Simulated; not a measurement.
# WSr2O6Co, r2SCAN: a self-consistent calculation at fixed positions

Program: an electronic-structure code (development build), plane waves with its own PAW datasets. The cell is strained, with displaced atoms. It was generated, and needn't be a real material.

## Input

Lengths are in Å, energies in eV and positions fractional. Keys for the starting density, mixing and convergence are left out.

```yaml
crystal:
  lattice:
    - [-0.007722, 4.087241, 4.090352]
    - [4.092421, -0.02446, 4.107091]
    - [4.04198, 4.053539, 0.025981]
  atoms:
    - { symbol: W, position: [0.9761, 0.990956, 0.048264] }
    - { symbol: Sr, position: [0.283558, 0.244464, 0.256748] }
    - { symbol: Sr, position: [0.707469, 0.717444, 0.822552] }
    - { symbol: O, position: [0.731671, 0.253706, 0.307715] }
    - { symbol: O, position: [0.308352, 0.734823, 0.231196] }
    - { symbol: O, position: [0.239553, 0.773105, 0.737908] }
    - { symbol: O, position: [0.735577, 0.262079, 0.74973] }
    - { symbol: O, position: [0.306362, 0.262011, 0.713124] }
    - { symbol: O, position: [0.779637, 0.761909, 0.205946] }
    - { symbol: Co, position: [0.472599, 0.520543, 0.504801] }
kpoints:
  mp_grid: { grid: [4, 4, 4], shift: [0.0, 0.5, 0.0] }
magnetization:
  spin_polarized: false
scf:
  occupations: { method: fermi_dirac }
  lower_state_search: "off"
hamiltonian:
  pseudopotentials: { kind: paw }
  xc: r2scan
basis:
  ecutwfc: 500
```

## Result

- Free energy: -26055.4554 eV per cell, -2605.5455 eV per atom (its zero depends on the PAW datasets)
- Energy extrapolated to zero smearing: -26055.3699 eV per cell
- Valence electrons: 87
- k-points at the start of the run: 32
- Spin: not polarised

Electrons near each atom are the smooth valence density's integral over a sphere (radii in Å: W 1.40, Sr 1.40, O 0.95, Co 1.39). The spheres may overlap, only waves up to 11 Å⁻¹ are summed, and the values aren't ionic charges.

| Atom | Electrons |
|---|---|
| W 1 | 12.59 |
| Sr 2 | 7.96 |
| Sr 3 | 8.06 |
| O 4 | 5.65 |
| O 5 | 5.74 |
| O 6 | 5.65 |
| O 7 | 5.61 |
| O 8 | 5.68 |
| O 9 | 5.80 |
| Co 10 | 17.70 |

Long-wave Fourier components of the smooth valence density, as the integral over the cell of the density times exp(-iG·r), in electrons:

| h k l | d, Å | Re | Im |
|---|---|---|---|
| 0 1 0 | 4.746 | -5.75 | 2.15 |
| 1 0 0 | 4.720 | -11.2 | -0.60 |
| 1 1 1 | 4.708 | -6.39 | -1.00 |
| 0 0 1 | 4.668 | -3.67 | -2.58 |
| 1 1 0 | 4.086 | 22.5 | 3.06 |
| 1 0 1 | 4.082 | 21.2 | 3.44 |
| 0 1 1 | 4.071 | 21.1 | 2.02 |
| 1 -1 0 | 2.903 | 18.8 | 1.51 |
| 1 2 1 | 2.899 | 19.3 | 1.39 |
| 2 1 1 | 2.891 | 19.5 | 6.49 |
| 0 1 -1 | 2.884 | 17.7 | 8.10 |
| 1 0 -1 | 2.869 | 17.9 | 8.43 |
| 1 1 2 | 2.862 | 18.4 | -2.10 |
| 0 2 1 | 2.472 | -6.75 | 1.79 |

This state isn't known to be the ground state. Spin polarisation was switched off, and a magnetic state may lie much lower.
